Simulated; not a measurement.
# F12Cd2Ti2, PBE +U: a self-consistent calculation at fixed positions

Program: an electronic-structure code (development build), plane waves with its own PAW datasets. The cell matches entry 1527894 of the Crystallography Open Database, at 0.962 times its volume per atom.

## Input

Lengths are in Å, energies in eV and positions fractional. Keys for the starting density, mixing and convergence are left out.

```yaml
crystal:
  lattice:
    - [2.64592174, -1.52762489, 9.33970884]
    - [-2.64592174, 1.52762489, 4.66985442]
    - [2.64592174, 4.58287468, 0.0]
  atoms:
    - { symbol: F, position: [0.2125, 0.785, 0.1725] }
    - { symbol: F, position: [0.7125, 0.785, 0.6725] }
    - { symbol: F, position: [0.4125, 0.385, 0.6275] }
    - { symbol: F, position: [0.9125, 0.385, 0.1275] }
    - { symbol: F, position: [0.085, 0.04, 0.7] }
    - { symbol: F, position: [0.585, 0.04, 0.2] }
    - { symbol: F, position: [0.2875, 0.215, 0.3275] }
    - { symbol: F, position: [0.7875, 0.215, 0.8275] }
    - { symbol: F, position: [0.0875, 0.615, 0.8725] }
    - { symbol: F, position: [0.5875, 0.615, 0.3725] }
    - { symbol: F, position: [0.415, 0.96, 0.8] }
    - { symbol: F, position: [0.915, 0.96, 0.3] }
    - { symbol: Cd, position: [0.0, 0.0, 0.0] }
    - { symbol: Cd, position: [0.5, 0.0, 0.5] }
    - { symbol: Ti, position: [0.0, 0.5, 0.5] }
    - { symbol: Ti, position: [0.5, 0.5, 0.0] }
kpoints:
  mp_grid: { grid: [3, 4, 4], shift: [0.5, 0.5, 0.0] }
magnetization:
  spin_polarized: true
scf:
  occupations: { method: fermi_dirac }
hamiltonian:
  pseudopotentials: { kind: paw }
  xc: pbe
  hubbard:
    projectors: all-electron-ortho-atomic
    sites: [{ species: Ti, l: d, u_eff: 2.85 }]
basis:
  ecutwfc: 420
```

## Result

- Free energy: -31196.2440 eV per cell, -1949.7653 eV per atom (its zero depends on the PAW datasets)
- Energy extrapolated to zero smearing: -31196.1326 eV per cell
- Valence electrons: 148
- k-points at the start of the run: 24
- Spin: collinear
- Total spin moment of the cell: about 0.1 μB

Electrons near each atom are the smooth valence density's integral over a sphere (radii in Å: F 0.96, Cd 1.40, Ti 1.40). The spheres may overlap, only waves up to 11 Å⁻¹ are summed, and the values aren't ionic charges. The spin moments are the program's own, from other spheres that don't overlap.

| Atom | Electrons | Spin moment, μB |
|---|---|---|
| F 1 | 6.73 | -0.12 |
| F 2 | 6.73 | -0.12 |
| F 3 | 6.73 | -0.13 |
| F 4 | 6.73 | -0.13 |
| F 5 | 6.73 | -0.12 |
| F 6 | 6.73 | -0.12 |
| F 7 | 6.73 | -0.12 |
| F 8 | 6.73 | -0.12 |
| F 9 | 6.73 | -0.13 |
| F 10 | 6.73 | -0.13 |
| F 11 | 6.73 | -0.12 |
| F 12 | 6.73 | -0.12 |
| Cd 13 | 20.54 | -0.37 |
| Cd 14 | 20.54 | -0.37 |
| Ti 15 | 10.00 | 1.01 |
| Ti 16 | 10.00 | 1.01 |

Long-wave Fourier components of the smooth valence density, as its integral over the cell times exp(-iG·r), in electrons:

| h k l | d, Å | Re | Im |
|---|---|---|---|
| 2 1 0 | 4.670 | 33.9 | 0.00 |
| 1 0 -1 | 4.356 | 25.5 | 0.00 |
| 1 0 1 | 4.356 | 25.6 | 0.00 |
| 0 1 0 | 4.356 | 25.7 | 0.00 |
| 1 1 1 | 3.835 | 47.7 | 0.00 |
| 1 1 -1 | 3.835 | 47.7 | 0.00 |
| 2 0 0 | 3.835 | 47.7 | 0.00 |
| 3 1 -1 | 2.783 | 42.5 | 0.00 |
| 3 1 1 | 2.783 | 42.2 | 0.00 |
| 2 2 0 | 2.783 | 42.3 | 0.00 |
| 0 0 2 | 2.646 | 8.82 | 0.00 |
| 1 -1 -1 | 2.646 | 8.84 | 0.00 |
| 1 -1 1 | 2.646 | 8.72 | 0.00 |
| 3 2 1 | 2.390 | 2.80 | 0.00 |

This state isn't known to be the ground state.
